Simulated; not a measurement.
# NaNi2Pd2, PBE: a self-consistent calculation at fixed positions

Program: an electronic-structure code (development build), plane waves with its own PAW datasets. The cell is a known structure type with other elements put in, at an estimated volume. It was generated, and needn't be a real material.

## Input

Lengths are in Å, energies in eV and positions fractional. Keys for the starting density, mixing and convergence are left out.

```yaml
crystal:
  lattice:
    - [0.0, 3.4342, 0.0]
    - [3.4342, 0.0, 0.0]
    - [1.7171, 1.7171, -5.89174]
  atoms:
    - { symbol: Na, position: [0.0, 0.0, 0.0] }
    - { symbol: Ni, position: [0.75, 0.25, 0.5] }
    - { symbol: Ni, position: [0.25, 0.75, 0.5] }
    - { symbol: Pd, position: [0.35429, 0.35429, 0.29142] }
    - { symbol: Pd, position: [0.64571, 0.64571, 0.70858] }
kpoints:
  mp_grid: { grid: [6, 6, 3], shift: [0.0, 0.0, 0.5] }
magnetization:
  spin_polarized: false
scf:
  occupations: { method: gaussian, width: 0.0349 }
  lower_state_search: "off"
hamiltonian:
  pseudopotentials: { kind: paw }
  xc: pbe
basis:
  ecutwfc: 420
```

## Result

- Free energy: -27103.9596 eV per cell, -5420.7919 eV per atom (its zero depends on the PAW datasets)
- Energy extrapolated to zero smearing: -27103.9566 eV per cell
- Valence electrons: 81
- k-points at the start of the run: 34
- Spin: not polarised

Electrons near each atom are the smooth valence density's integral over a sphere (radii in Å: Na 1.40, Ni 1.38, Pd 1.40). The spheres may overlap, only waves up to 11 Å⁻¹ are summed, and the values aren't ionic charges.

| Atom | Electrons |
|---|---|
| Na 1 | 8.42 |
| Ni 2 | 19.33 |
| Ni 3 | 19.33 |
| Pd 4 | 18.23 |
| Pd 5 | 18.23 |

Long-wave Fourier components of the smooth valence density, as its integral over the cell times exp(-iG·r), in electrons:

| h k l | d, Å | Re | Im |
|---|---|---|---|
| 0 0 1 | 5.892 | -33.3 | 0.00 |
| 0 1 0 | 3.297 | -8.26 | 0.00 |
| 0 1 1 | 3.297 | -8.26 | 0.00 |
| 1 0 0 | 3.297 | -8.26 | 0.00 |
| 1 0 1 | 3.297 | -8.26 | 0.00 |
| 0 0 2 | 2.946 | 13.7 | 0.00 |
| 0 1 2 | 2.585 | 25.0 | 0.00 |
| 0 1 -1 | 2.585 | 25.0 | 0.00 |
| 1 0 2 | 2.585 | 25.0 | 0.00 |
| 1 0 -1 | 2.585 | 25.0 | 0.00 |
| 1 1 1 | 2.428 | 0.94 | 0.00 |
| 1 -1 0 | 2.428 | 0.94 | 0.00 |
| 1 1 0 | 2.245 | 24.1 | 0.00 |
| 1 1 2 | 2.245 | 24.1 | 0.00 |

This state isn't known to be the ground state.
